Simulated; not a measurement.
# MgCl2O2H4, PBE: a self-consistent calculation at fixed positions

Program: an electronic-structure code (development build), plane waves with its own PAW datasets. The cell is a slab in vacuum. It was generated, and needn't be a real material.

## Input

Lengths are in Å, energies in eV and positions fractional. Keys for the starting density, mixing and convergence are left out.

```yaml
crystal:
  lattice:
    - [5.821694, 0.0, 0.0]
    - [-0.861483, 5.688906, 0.0]
    - [0.0, 0.0, 19.40484838]
  atoms:
    - { symbol: Mg, position: [0.004915, 0.000419, 0.41464215] }
    - { symbol: Cl, position: [0.276634, 0.274544, 0.49908278] }
    - { symbol: Cl, position: [0.808822, 0.799934, 0.52104786] }
    - { symbol: O, position: [0.24445, 0.762295, 0.41351394] }
    - { symbol: O, position: [0.762284, 0.244496, 0.41562574] }
    - { symbol: H, position: [0.490712, 0.834712, 0.58612356] }
    - { symbol: H, position: [0.242481, 0.584102, 0.43298468] }
    - { symbol: H, position: [0.58786, 0.240037, 0.43338663] }
    - { symbol: H, position: [0.838493, 0.490671, 0.58648606] }
kpoints:
  mp_grid: { grid: [3, 3, 1], shift: [0.5, 0.5, 0.0] }
magnetization:
  spin_polarized: false
scf:
  occupations: { method: fermi_dirac }
hamiltonian:
  pseudopotentials: { kind: paw }
  xc: pbe
basis:
  ecutwfc: 420
efield:
  axis: 3
  dipole_correction: true
  amplitude: -0.283
```

## Result

- Free energy: -5275.9497 eV per cell, -586.2166 eV per atom (its zero depends on the PAW datasets)
- Energy extrapolated to zero smearing: -5275.8083 eV per cell
- Valence electrons: 40
- k-points at the start of the run: 5
- Spin: not polarised

Electrons near each atom are the smooth valence density's integral over a sphere (radii in Å: Mg 1.40, Cl 1.28, O 0.95, H 0.66). The spheres may overlap, only waves up to 11 Å⁻¹ are summed, and the values aren't ionic charges.

| Atom | Electrons |
|---|---|
| Mg 1 | 8.83 |
| Cl 2 | 6.12 |
| Cl 3 | 5.95 |
| O 4 | 5.58 |
| O 5 | 5.59 |
| H 6 | 0.38 |
| H 7 | 0.78 |
| H 8 | 0.82 |
| H 9 | 0.38 |

Long-wave Fourier components of the smooth valence density, as its integral over the cell times exp(-iG·r), in electrons:

| h k l | d, Å | Re | Im |
|---|---|---|---|
| 0 0 1 | 19.405 | -36.0 | -10.0 |
| 0 0 2 | 9.702 | 25.3 | 16.7 |
| 0 0 3 | 6.468 | -11.5 | -18.0 |
| 1 0 0 | 5.756 | 9.21 | -0.46 |
| 0 1 0 | 5.689 | 8.97 | -0.11 |
| 1 0 1 | 5.518 | -9.35 | -3.70 |
| 1 0 -1 | 5.518 | -6.64 | 4.69 |
| 0 1 1 | 5.459 | -8.89 | -3.97 |
| 0 1 -1 | 5.459 | -6.64 | 4.48 |
| 1 0 2 | 4.950 | 7.13 | 6.46 |
| 1 0 -2 | 4.950 | 2.36 | -7.60 |
| 0 1 2 | 4.907 | 6.61 | 6.46 |
| 0 1 -2 | 4.907 | 2.45 | -7.73 |
| 0 0 4 | 4.851 | -1.23 | 13.8 |

This state isn't known to be the ground state.
